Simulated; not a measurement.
# ZnTiO3, PBE: a self-consistent calculation at fixed positions

Program: an electronic-structure code (development build), plane waves with its own PAW datasets. The cell is a known structure type with other elements put in, then strained and with its atoms displaced. It was generated, and needn't be a real material.

## Input

Lengths are in Å, energies in eV and positions fractional. Keys for the starting density, mixing and convergence are left out.

```yaml
crystal:
  lattice:
    - [3.468117, -0.005531, -0.003221]
    - [-0.005531, 3.474381, 0.009984]
    - [-0.003221, 0.009984, 3.483707]
  atoms:
    - { symbol: Zn, position: [0.998023, 0.994577, 0.987829] }
    - { symbol: Ti, position: [0.49536, 0.502286, 0.504637] }
    - { symbol: O, position: [0.979227, 0.993707, 0.507449] }
    - { symbol: O, position: [0.518321, 0.990909, 0.003001] }
    - { symbol: O, position: [0.008386, 0.488771, 0.990699] }
kpoints:
  mp_grid: { grid: [5, 5, 5], shift: [0.0, 0.5, 0.0] }
magnetization:
  spin_polarized: false
scf:
  occupations: { method: fermi_dirac }
  lower_state_search: "off"
hamiltonian:
  pseudopotentials: { kind: paw }
  xc: pbe
basis:
  ecutwfc: 420
```

## Result

- Free energy: -7515.7323 eV per cell, -1503.1465 eV per atom (its zero depends on the PAW datasets)
- Energy extrapolated to zero smearing: -7515.6601 eV per cell
- Valence electrons: 42
- k-points at the start of the run: 63
- Spin: not polarised

Electrons near each atom are the smooth valence density's integral over a sphere (radii in Å: Zn 1.40, Ti 1.40, O 0.95). The spheres may overlap, only waves up to 11 Å⁻¹ are summed, and the values aren't ionic charges.

| Atom | Electrons |
|---|---|
| Zn 1 | 15.57 |
| Ti 2 | 10.49 |
| O 3 | 5.88 |
| O 4 | 5.89 |
| O 5 | 5.88 |

Long-wave Fourier components of the smooth valence density, as the integral over the cell of the density times exp(-iG·r), in electrons:

| h k l | d, Å | Re | Im |
|---|---|---|---|
| 0 0 1 | 3.484 | 5.87 | 1.34 |
| 0 1 0 | 3.474 | 5.88 | 0.56 |
| 1 0 0 | 3.468 | 5.88 | 0.80 |
| 0 1 1 | 2.467 | 9.60 | 0.22 |
| 1 0 -1 | 2.460 | 9.64 | -0.87 |
| 1 -1 0 | 2.458 | 9.66 | 1.60 |
| 1 0 1 | 2.455 | 9.62 | 0.85 |
| 0 1 -1 | 2.453 | 9.58 | -0.31 |
| 1 1 0 | 2.451 | 9.52 | 1.23 |
| 1 -1 -1 | 2.014 | -7.60 | -0.38 |
| 1 1 1 | 2.007 | -7.65 | 0.48 |
| 1 -1 1 | 2.004 | -7.57 | 0.93 |
| 1 1 -1 | 2.002 | -7.54 | -0.82 |
| 0 0 2 | 1.742 | 16.9 | 0.59 |

This state isn't known to be the ground state.
